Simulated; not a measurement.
# Br2Ba2H2InMn3Mg, a composed functional: a self-consistent calculation at fixed positions

Program: an electronic-structure code (development build), plane waves with its own PAW datasets. The cell is a stack of two films. It was generated, and needn't be a real material.

## Input

Lengths are in Å, energies in eV and positions fractional. Keys for the starting density, mixing and convergence are left out.

```yaml
crystal:
  lattice:
    - [4.396588, 0.019616, -0.010831]
    - [0.030111, 6.585204, 0.051919]
    - [-0.019751, 0.061677, 7.907198]
  atoms:
    - { symbol: Br, position: [0.361002, 0.605197, 0.497881] }
    - { symbol: Br, position: [0.861795, 0.2873, 0.167162] }
    - { symbol: Ba, position: [0.357003, 0.15939, 0.498213] }
    - { symbol: Ba, position: [0.855332, 0.74013, 0.162097] }
    - { symbol: H, position: [0.342353, 0.936119, 0.159421] }
    - { symbol: H, position: [0.851342, 0.946353, 0.48899] }
    - { symbol: In, position: [0.293494, 0.783676, 0.9183] }
    - { symbol: Mn, position: [0.794847, 0.561388, 0.752962] }
    - { symbol: Mn, position: [0.77727, 0.047404, 0.753355] }
    - { symbol: Mn, position: [0.287466, 0.309185, 0.912726] }
    - { symbol: Mg, position: [0.808178, 0.292374, 0.893046] }
kpoints:
  mp_grid: { grid: [4, 3, 3], shift: [0.5, 0.0, 0.5] }
magnetization:
  spin_polarized: false
scf:
  occupations: { method: fermi_dirac, width: 0.0324 }
  lower_state_search: "off"
hamiltonian:
  pseudopotentials: { kind: paw }
  xc:
    exchange: { pbe: { weight: 1.0, kappa: 1.255, mu: 0.2092 } }
    correlation: pbe
basis:
  ecutwfc: 420
```

## Result

- Free energy: -36691.7800 eV per cell, -3335.6164 eV per atom (its zero depends on the PAW datasets)
- Energy extrapolated to zero smearing: -36691.7379 eV per cell
- Valence electrons: 104
- k-points at the start of the run: 18
- Spin: not polarised

Electrons near each atom are the smooth valence density's integral over a sphere (radii in Å: Br 1.40, Ba 1.40, H 0.66, In 1.40, Mn 1.40, Mg 1.40). The spheres may overlap, only waves up to 11 Å⁻¹ are summed, and the values aren't ionic charges.

| Atom | Electrons |
|---|---|
| Br 1 | 6.12 |
| Br 2 | 6.26 |
| Ba 3 | 7.45 |
| Ba 4 | 7.50 |
| H 5 | 0.63 |
| H 6 | 0.61 |
| In 7 | 11.51 |
| Mn 8 | 14.21 |
| Mn 9 | 14.38 |
| Mn 10 | 14.33 |
| Mg 11 | 10.88 |

Long-wave Fourier components of the smooth valence density, as its integral over the cell times exp(-iG·r), in electrons:

| h k l | d, Å | Re | Im |
|---|---|---|---|
| 0 0 1 | 7.906 | 22.8 | 34.0 |
| 0 1 0 | 6.584 | -5.06 | -9.54 |
| 0 1 1 | 5.099 | 2.52 | -6.49 |
| 0 1 -1 | 5.021 | -11.7 | -2.91 |
| 1 0 0 | 4.396 | 3.00 | 10.5 |
| 0 0 2 | 3.953 | -6.49 | 19.0 |
| 1 0 -1 | 3.851 | 17.8 | -1.51 |
| 1 0 1 | 3.834 | -6.27 | -1.56 |
| 1 1 0 | 3.672 | 0.30 | -0.01 |
| 1 -1 0 | 3.641 | -3.58 | 1.02 |
| 0 1 2 | 3.413 | 9.18 | -8.03 |
| 0 1 -2 | 3.366 | -11.6 | -0.49 |
| 1 1 1 | 3.336 | 1.95 | -1.95 |
| 1 1 -1 | 3.324 | 3.78 | -5.90 |

This state isn't known to be the ground state.
